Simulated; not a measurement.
# K2Al2Si2O8, r2SCAN: a self-consistent calculation at fixed positions

Program: an electronic-structure code (development build), plane waves with its own PAW datasets. The cell is a slab in vacuum. It was generated, and needn't be a real material.

## Input

Lengths are in Å, energies in eV and positions fractional. Keys for the starting density, mixing and convergence are left out.

```yaml
crystal:
  lattice:
    - [4.90615, 0.0, 0.0]
    - [2.504491, 4.52542, 0.0]
    - [0.0, 0.0, 24.05050378]
  atoms:
    - { symbol: K, position: [0.996143, 0.017387, 0.46574588] }
    - { symbol: K, position: [0.037451, 0.004089, 0.64534734] }
    - { symbol: Al, position: [0.343172, 0.324112, 0.39563316] }
    - { symbol: Al, position: [0.695923, 0.685476, 0.57423761] }
    - { symbol: Si, position: [0.355858, 0.345671, 0.53533394] }
    - { symbol: Si, position: [0.676012, 0.668937, 0.35342295] }
    - { symbol: O, position: [0.637965, 0.392364, 0.3776555] }
    - { symbol: O, position: [0.989761, 0.631606, 0.37379555] }
    - { symbol: O, position: [0.406333, 0.986684, 0.37496599] }
    - { symbol: O, position: [0.030319, 0.59361, 0.55562461] }
    - { symbol: O, position: [0.643049, 0.37624, 0.55324188] }
    - { symbol: O, position: [0.430887, 0.997209, 0.5564264] }
    - { symbol: O, position: [0.335903, 0.351979, 0.46743139] }
    - { symbol: O, position: [0.700002, 0.688705, 0.64657705] }
kpoints:
  mp_grid: { grid: [4, 4, 1], shift: [0.0, 0.0, 0.0] }
magnetization:
  spin_polarized: false
scf:
  occupations: { method: fermi_dirac }
  lower_state_search: "off"
hamiltonian:
  pseudopotentials: { kind: paw }
  xc: r2scan
efield:
  axis: 3
  dipole_correction: true
basis:
  ecutwfc: 500
```

## Result

- Free energy: -10005.9956 eV per cell, -714.7140 eV per atom (its zero depends on the PAW datasets)
- Energy extrapolated to zero smearing: -10005.8728 eV per cell
- Valence electrons: 80
- k-points at the start of the run: 10
- Spin: not polarised

Electrons near each atom are the smooth valence density's integral over a sphere (radii in Å: K 1.40, Al 1.40, Si 1.40, O 0.95). The spheres may overlap, only waves up to 11 Å⁻¹ are summed, and the values aren't ionic charges.

| Atom | Electrons |
|---|---|
| K 1 | 7.85 |
| K 2 | 7.81 |
| Al 3 | 4.82 |
| Al 4 | 6.15 |
| Si 5 | 7.48 |
| Si 6 | 6.46 |
| O 7 | 5.92 |
| O 8 | 5.97 |
| O 9 | 5.94 |
| O 10 | 6.09 |
| O 11 | 5.97 |
| O 12 | 5.96 |
| O 13 | 5.95 |
| O 14 | 5.61 |

Long-wave Fourier components of the smooth valence density, as the integral over the cell of the density times exp(-iG·r), in electrons:

| h k l | d, Å | Re | Im |
|---|---|---|---|
| 0 0 1 | 24.050 | -64.3 | -0.54 |
| 0 0 2 | 12.025 | 27.8 | 0.62 |
| 0 0 3 | 8.017 | 6.04 | 0.74 |
| 0 0 4 | 6.013 | -19.4 | -4.51 |
| 0 0 5 | 4.810 | 11.6 | 10.1 |
| 0 1 0 | 4.525 | -0.69 | 0.39 |
| 0 1 1 | 4.447 | -2.47 | 6.53 |
| 0 1 -1 | 4.447 | 4.61 | -1.81 |
| 1 1 0 | 4.334 | -2.64 | -0.20 |
| 1 0 0 | 4.293 | -0.16 | 2.01 |
| 1 1 1 | 4.265 | 5.43 | -0.28 |
| 1 1 -1 | 4.265 | -2.01 | -4.32 |
| 0 1 2 | 4.235 | 3.31 | -12.2 |
| 0 1 -2 | 4.235 | -6.68 | -4.05 |

This state isn't known to be the ground state.
